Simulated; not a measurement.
# K2LiAlF6, PBE: a self-consistent calculation at fixed positions

Program: an electronic-structure code (development build), plane waves with its own PAW datasets. The cell is strained, with displaced atoms. It was generated, and needn't be a real material.

## Input

Lengths are in Å, energies in eV and positions fractional. Keys for the starting density, mixing and convergence are left out.

```yaml
crystal:
  lattice:
    - [0.052323, 3.94721, 4.119688]
    - [4.042523, 0.026781, 4.145229]
    - [3.919274, 3.849502, 0.15003]
  atoms:
    - { symbol: K, position: [0.263406, 0.263687, 0.238457] }
    - { symbol: K, position: [0.742486, 0.762804, 0.762014] }
    - { symbol: Li, position: [0.516753, 0.490385, 0.498059] }
    - { symbol: Al, position: [0.988715, 0.995218, 0.006843] }
    - { symbol: F, position: [0.76489, 0.264797, 0.197065] }
    - { symbol: F, position: [0.214349, 0.773746, 0.231007] }
    - { symbol: F, position: [0.245016, 0.748847, 0.758359] }
    - { symbol: F, position: [0.753303, 0.218483, 0.774154] }
    - { symbol: F, position: [0.241837, 0.255312, 0.72815] }
    - { symbol: F, position: [0.779678, 0.775726, 0.207793] }
kpoints:
  mp_grid: { grid: [4, 4, 4], shift: [0.5, 0.5, 0.0] }
magnetization:
  spin_polarized: false
scf:
  occupations: { method: fermi_dirac }
  lower_state_search: "off"
hamiltonian:
  pseudopotentials: { kind: paw }
  xc: pbe
basis:
  ecutwfc: 420
```

## Result

- Free energy: -8682.7385 eV per cell, -868.2739 eV per atom (its zero depends on the PAW datasets)
- Energy extrapolated to zero smearing: -8682.7385 eV per cell
- Valence electrons: 66
- k-points at the start of the run: 32
- Spin: not polarised

Electrons near each atom are the smooth valence density's integral over a sphere (radii in Å: K 1.40, Li 1.40, Al 1.40, F 0.96). The spheres may overlap, only waves up to 11 Å⁻¹ are summed, and the values aren't ionic charges.

| Atom | Electrons |
|---|---|
| K 1 | 7.87 |
| K 2 | 7.87 |
| Li 3 | 3.07 |
| Al 4 | 4.28 |
| F 5 | 6.76 |
| F 6 | 6.78 |
| F 7 | 6.74 |
| F 8 | 6.77 |
| F 9 | 6.72 |
| F 10 | 6.79 |

Long-wave Fourier components of the smooth valence density, as its integral over the cell times exp(-iG·r), in electrons:

| h k l | d, Å | Re | Im |
|---|---|---|---|
| 1 1 1 | 4.661 | 2.59 | 0.39 |
| 0 1 0 | 4.621 | 1.37 | -0.12 |
| 1 0 0 | 4.586 | 2.01 | 0.31 |
| 0 0 1 | 4.435 | 4.88 | 0.47 |
| 1 1 0 | 4.053 | 3.13 | 3.99 |
| 0 1 1 | 3.951 | 3.09 | 1.37 |
| 1 0 1 | 3.883 | 3.09 | 2.02 |
| 1 2 1 | 2.894 | 0.93 | 0.14 |
| 2 1 1 | 2.850 | 1.62 | -2.87 |
| 1 -1 0 | 2.796 | 1.28 | -0.27 |
| 1 0 -1 | 2.769 | 1.70 | 5.47 |
| 0 1 -1 | 2.760 | 1.33 | 0.21 |
| 1 1 2 | 2.744 | 1.30 | -1.59 |
| 2 2 1 | 2.477 | -4.96 | 0.72 |

This state isn't known to be the ground state.
